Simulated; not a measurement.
# LaBIr2Tb2, PBE: a self-consistent calculation at fixed positions

Program: an electronic-structure code (development build), plane waves with its own PAW datasets. The cell is a known structure type with other elements put in, at an estimated volume. It was generated, and needn't be a real material.

## Input

Lengths are in Å, energies in eV and positions fractional. Keys for the starting density, mixing and convergence are left out.

```yaml
crystal:
  lattice:
    - [4.55625488, 0.0, 0.0]
    - [0.0, 4.55625488, 0.0]
    - [0.0, 0.0, 6.12619062]
  atoms:
    - { symbol: La, position: [0.0, 0.0, 0.5] }
    - { symbol: B, position: [0.0, 0.0, 0.0] }
    - { symbol: Ir, position: [0.5, 0.5, 0.2537] }
    - { symbol: Ir, position: [0.5, 0.5, 0.7463] }
    - { symbol: Tb, position: [0.0, 0.5, 0.0] }
    - { symbol: Tb, position: [0.5, 0.0, 0.0] }
kpoints:
  mp_grid: { grid: [4, 4, 3], shift: [0.0, 0.0, 0.0] }
magnetization:
  spin_polarized: false
scf:
  occupations: { method: tetrahedron }
hamiltonian:
  pseudopotentials: { kind: paw }
  xc: pbe
basis:
  ecutwfc: 420
```

## Result

- Free energy: -50153.4700 eV per cell, -8358.9117 eV per atom (its zero depends on the PAW datasets)
- Valence electrons: 86
- k-points at the start of the run: 12
- Spin: not polarised

Electrons near each atom are the smooth valence density's integral over a sphere (radii in Å: La 1.40, B 1.15, Ir 1.40, Tb 1.40). The spheres may overlap, only waves up to 11 Å⁻¹ are summed, and the values aren't ionic charges.

| Atom | Electrons |
|---|---|
| La 1 | 8.09 |
| B 2 | 2.95 |
| Ir 3 | 15.92 |
| Ir 4 | 15.92 |
| Tb 5 | 17.41 |
| Tb 6 | 17.41 |

Long-wave Fourier components of the smooth valence density, as its integral over the cell times exp(-iG·r), in electrons:

| h k l | d, Å | Re | Im |
|---|---|---|---|
| 0 0 1 | 6.126 | 26.7 | 0.00 |
| 0 1 0 | 4.556 | -17.8 | 0.00 |
| 1 0 0 | 4.556 | -17.8 | 0.00 |
| 0 1 1 | 3.656 | -2.87 | 0.00 |
| 0 1 -1 | 3.656 | -2.87 | 0.00 |
| 1 0 1 | 3.656 | -2.87 | 0.00 |
| 1 0 -1 | 3.656 | -2.87 | 0.00 |
| 1 1 0 | 3.222 | 2.88 | 0.00 |
| 1 -1 0 | 3.222 | 2.88 | 0.00 |
| 0 0 2 | 3.063 | 8.99 | 0.00 |
| 1 1 1 | 2.852 | -25.0 | 0.00 |
| 1 1 -1 | 2.852 | -25.0 | 0.00 |
| 1 -1 1 | 2.852 | -25.0 | 0.00 |
| 1 -1 -1 | 2.852 | -25.0 | 0.00 |

This state isn't known to be the ground state.
